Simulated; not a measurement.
# Zn4Zr4, PBE: a self-consistent calculation at fixed positions

Program: an electronic-structure code (development build), plane waves with its own PAW datasets. The cell is strained, with displaced atoms. It was generated, and needn't be a real material.

## Input

Lengths are in Å, energies in eV and positions fractional. Keys for the starting density, mixing and convergence are left out.

```yaml
crystal:
  lattice:
    - [6.650508, 0.086666, -0.237525]
    - [0.086666, 6.761923, -0.00375]
    - [-0.118762, -0.001875, 3.350829]
  atoms:
    - { symbol: Zn, position: [0.011863, 0.945144, 0.083459] }
    - { symbol: Zn, position: [0.028803, 0.569864, 0.107597] }
    - { symbol: Zn, position: [0.476142, 0.999308, 0.011222] }
    - { symbol: Zn, position: [0.524993, 0.504437, 0.093005] }
    - { symbol: Zr, position: [0.234483, 0.2076, 0.418097] }
    - { symbol: Zr, position: [0.231472, 0.751593, 0.575016] }
    - { symbol: Zr, position: [0.766594, 0.278572, 0.477936] }
    - { symbol: Zr, position: [0.728228, 0.716636, 0.462726] }
kpoints:
  mp_grid: { grid: [3, 3, 5], shift: [0.0, 0.5, 0.5] }
magnetization:
  spin_polarized: false
scf:
  occupations: { method: fermi_dirac }
  lower_state_search: "off"
hamiltonian:
  pseudopotentials: { kind: paw }
  xc: pbe
basis:
  ecutwfc: 420
```

## Result

- Free energy: -30009.7017 eV per cell, -3751.2127 eV per atom (its zero depends on the PAW datasets)
- Energy extrapolated to zero smearing: -30009.6109 eV per cell
- Valence electrons: 96
- k-points at the start of the run: 23
- Spin: not polarised

Electrons near each atom are the smooth valence density's integral over a sphere (radii in Å: Zn 1.40, Zr 1.40). The spheres may overlap, only waves up to 11 Å⁻¹ are summed, and the values aren't ionic charges.

| Atom | Electrons |
|---|---|
| Zn 1 | 11.70 |
| Zn 2 | 11.75 |
| Zn 3 | 11.44 |
| Zn 4 | 11.67 |
| Zr 5 | 10.05 |
| Zr 6 | 10.31 |
| Zr 7 | 10.01 |
| Zr 8 | 10.23 |

Long-wave Fourier components of the smooth valence density, as its integral over the cell times exp(-iG·r), in electrons:

| h k l | d, Å | Re | Im |
|---|---|---|---|
| 0 1 0 | 6.760 | -0.75 | 9.14 |
| 1 0 0 | 6.636 | 1.89 | -2.77 |
| 1 1 0 | 4.798 | 2.21 | -2.52 |
| 1 -1 0 | 4.676 | -0.57 | -13.5 |
| 0 2 0 | 3.380 | 5.76 | -5.35 |
| 0 0 1 | 3.345 | 6.32 | -18.5 |
| 2 0 0 | 3.318 | 8.43 | -7.95 |
| 1 0 -1 | 3.076 | -3.92 | 1.03 |
| 1 2 0 | 3.044 | -9.29 | -1.67 |
| 2 1 0 | 3.010 | 6.27 | 12.8 |
| 0 1 1 | 2.998 | 2.03 | 9.85 |
| 0 1 -1 | 2.997 | 4.29 | 0.64 |
| 1 -2 0 | 2.981 | -2.66 | -0.88 |
| 2 -1 0 | 2.949 | -3.38 | 0.20 |

This state isn't known to be the ground state.
